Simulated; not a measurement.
# Hg8I4O4, a composed functional: a self-consistent calculation at fixed positions

Program: an electronic-structure code (development build), plane waves with its own PAW datasets. The cell is a slab in vacuum. It was generated, and needn't be a real material.

## Input

Lengths are in Å, energies in eV and positions fractional. Keys for the starting density, mixing and convergence are left out.

```yaml
crystal:
  lattice:
    - [9.229503, 0.0, 0.0]
    - [-2.452049, -6.359802, 0.0]
    - [0.0, 0.0, 18.412307]
  atoms:
    - { symbol: Hg, position: [0.899593, 0.778661, 0.092004] }
    - { symbol: Hg, position: [0.191165, 0.930929, 0.083715] }
    - { symbol: Hg, position: [0.261066, 0.290081, 0.253468] }
    - { symbol: Hg, position: [0.978685, 0.156144, 0.272952] }
    - { symbol: Hg, position: [0.542138, 0.373119, 0.100988] }
    - { symbol: Hg, position: [0.549396, 0.870191, 0.071381] }
    - { symbol: Hg, position: [0.63029, 0.70882, 0.246467] }
    - { symbol: Hg, position: [0.623885, 0.210959, 0.27239] }
    - { symbol: I, position: [0.266601, 0.456534, 0.061769] }
    - { symbol: I, position: [0.830556, 0.242927, 0.112805] }
    - { symbol: I, position: [0.899337, 0.622259, 0.284054] }
    - { symbol: I, position: [0.344165, 0.840359, 0.236245] }
    - { symbol: O, position: [0.659573, 0.68765, 0.120018] }
    - { symbol: O, position: [0.416541, 0.058553, 0.057589] }
    - { symbol: O, position: [0.502659, 0.380283, 0.230839] }
    - { symbol: O, position: [0.748565, 0.998203, 0.289218] }
kpoints:
  mp_grid: { grid: [2, 3, 1], shift: [0.0, 0.0, 0.0] }
magnetization:
  spin_polarized: false
scf:
  occupations: { method: fermi_dirac }
  lower_state_search: "off"
hamiltonian:
  pseudopotentials: { kind: paw }
  xc: { exchange: r2scan, correlation: pbesol }
basis:
  ecutwfc: 500
```

## Result

- Free energy: -143160.5006 eV per cell, -8947.5313 eV per atom (its zero depends on the PAW datasets)
- Energy extrapolated to zero smearing: -143160.5005 eV per cell
- Valence electrons: 252
- k-points at the start of the run: 4
- Spin: not polarised

Electrons near each atom are the smooth valence density's integral over a sphere (radii in Å: Hg 1.40, I 1.40, O 0.95). The spheres may overlap, only waves up to 11 Å⁻¹ are summed, and the values aren't ionic charges.

| Atom | Electrons |
|---|---|
| Hg 1 | 18.62 |
| Hg 2 | 18.71 |
| Hg 3 | 18.65 |
| Hg 4 | 18.72 |
| Hg 5 | 18.63 |
| Hg 6 | 18.63 |
| Hg 7 | 18.69 |
| Hg 8 | 18.64 |
| I 9 | 15.12 |
| I 10 | 15.11 |
| I 11 | 15.13 |
| I 12 | 15.12 |
| O 13 | 5.72 |
| O 14 | 5.68 |
| O 15 | 5.71 |
| O 16 | 5.70 |

Long-wave Fourier components of the smooth valence density, as its integral over the cell times exp(-iG·r), in electrons:

| h k l | d, Å | Re | Im |
|---|---|---|---|
| 0 0 1 | 18.412 | 96.8 | -187 |
| 0 0 2 | 9.206 | -62.1 | -87.2 |
| 1 0 0 | 8.612 | -26.7 | 16.9 |
| 1 0 1 | 7.801 | 0.30 | 11.0 |
| 1 0 -1 | 7.801 | -39.8 | -23.2 |
| 0 1 0 | 6.360 | 12.5 | -3.42 |
| 1 -1 0 | 6.316 | 19.7 | -5.40 |
| 1 0 2 | 6.289 | -1.18 | 0.69 |
| 1 0 -2 | 6.289 | 2.83 | -40.8 |
| 0 0 3 | 6.137 | 13.7 | -1.49 |
| 0 1 1 | 6.011 | -2.47 | 5.62 |
| 0 1 -1 | 6.011 | 16.6 | 19.7 |
| 1 -1 1 | 5.974 | 4.14 | -24.6 |
| 1 -1 -1 | 5.974 | 9.07 | 9.13 |

This state isn't known to be the ground state.
